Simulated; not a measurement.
# HgSe2Co2, PBE: a self-consistent calculation at fixed positions

Program: an electronic-structure code (development build), plane waves with its own PAW datasets. The cell is a known structure type with other elements put in, then strained and with its atoms displaced. It was generated, and needn't be a real material.

## Input

Lengths are in Å, energies in eV and positions fractional. Keys for the starting density, mixing and convergence are left out.

```yaml
crystal:
  lattice:
    - [0.010451, 3.766843, 0.059785]
    - [3.733331, 0.010451, 0.086752]
    - [1.719733, 1.783788, -6.727242]
  atoms:
    - { symbol: Hg, position: [0.010739, 0.009109, 0.002922] }
    - { symbol: Se, position: [0.368538, 0.405686, 0.288394] }
    - { symbol: Se, position: [0.6494, 0.665244, 0.708273] }
    - { symbol: Co, position: [0.700042, 0.233956, 0.481413] }
    - { symbol: Co, position: [0.211607, 0.724088, 0.534687] }
kpoints:
  mp_grid: { grid: [5, 5, 3], shift: [0.5, 0.5, 0.0] }
magnetization:
  spin_polarized: false
scf:
  occupations: { method: fermi_dirac }
  lower_state_search: "off"
hamiltonian:
  pseudopotentials: { kind: paw }
  xc: pbe
basis:
  ecutwfc: 420
```

## Result

- Free energy: -35003.7629 eV per cell, -7000.7526 eV per atom (its zero depends on the PAW datasets)
- Energy extrapolated to zero smearing: -35003.6851 eV per cell
- Valence electrons: 86
- k-points at the start of the run: 38
- Spin: not polarised

Electrons near each atom are the smooth valence density's integral over a sphere (radii in Å: Hg 1.40, Se 1.40, Co 1.39). The spheres may overlap, only waves up to 11 Å⁻¹ are summed, and the values aren't ionic charges.

| Atom | Electrons |
|---|---|
| Hg 1 | 18.51 |
| Se 2 | 15.30 |
| Se 3 | 15.30 |
| Co 4 | 17.07 |
| Co 5 | 17.06 |

Long-wave Fourier components of the smooth valence density, as its integral over the cell times exp(-iG·r), in electrons:

| h k l | d, Å | Re | Im |
|---|---|---|---|
| 0 0 1 | 6.793 | -20.5 | 1.17 |
| 1 0 0 | 3.658 | -1.92 | -0.40 |
| 0 1 0 | 3.640 | -2.62 | 2.71 |
| 1 0 1 | 3.600 | 5.53 | 0.68 |
| 0 1 1 | 3.556 | -1.99 | 1.30 |
| 0 0 2 | 3.396 | 18.4 | -3.47 |
| 0 1 -1 | 2.946 | 35.4 | -3.91 |
| 1 0 -1 | 2.941 | 28.6 | -2.94 |
| 1 0 2 | 2.852 | 22.5 | -3.53 |
| 0 1 2 | 2.817 | 38.5 | -4.85 |
| 1 1 1 | 2.656 | 8.48 | -15.0 |
| 1 -1 0 | 2.644 | 7.54 | -0.26 |
| 1 1 0 | 2.521 | 29.1 | 8.47 |
| 1 -1 1 | 2.473 | 28.7 | 1.21 |

This state isn't known to be the ground state.
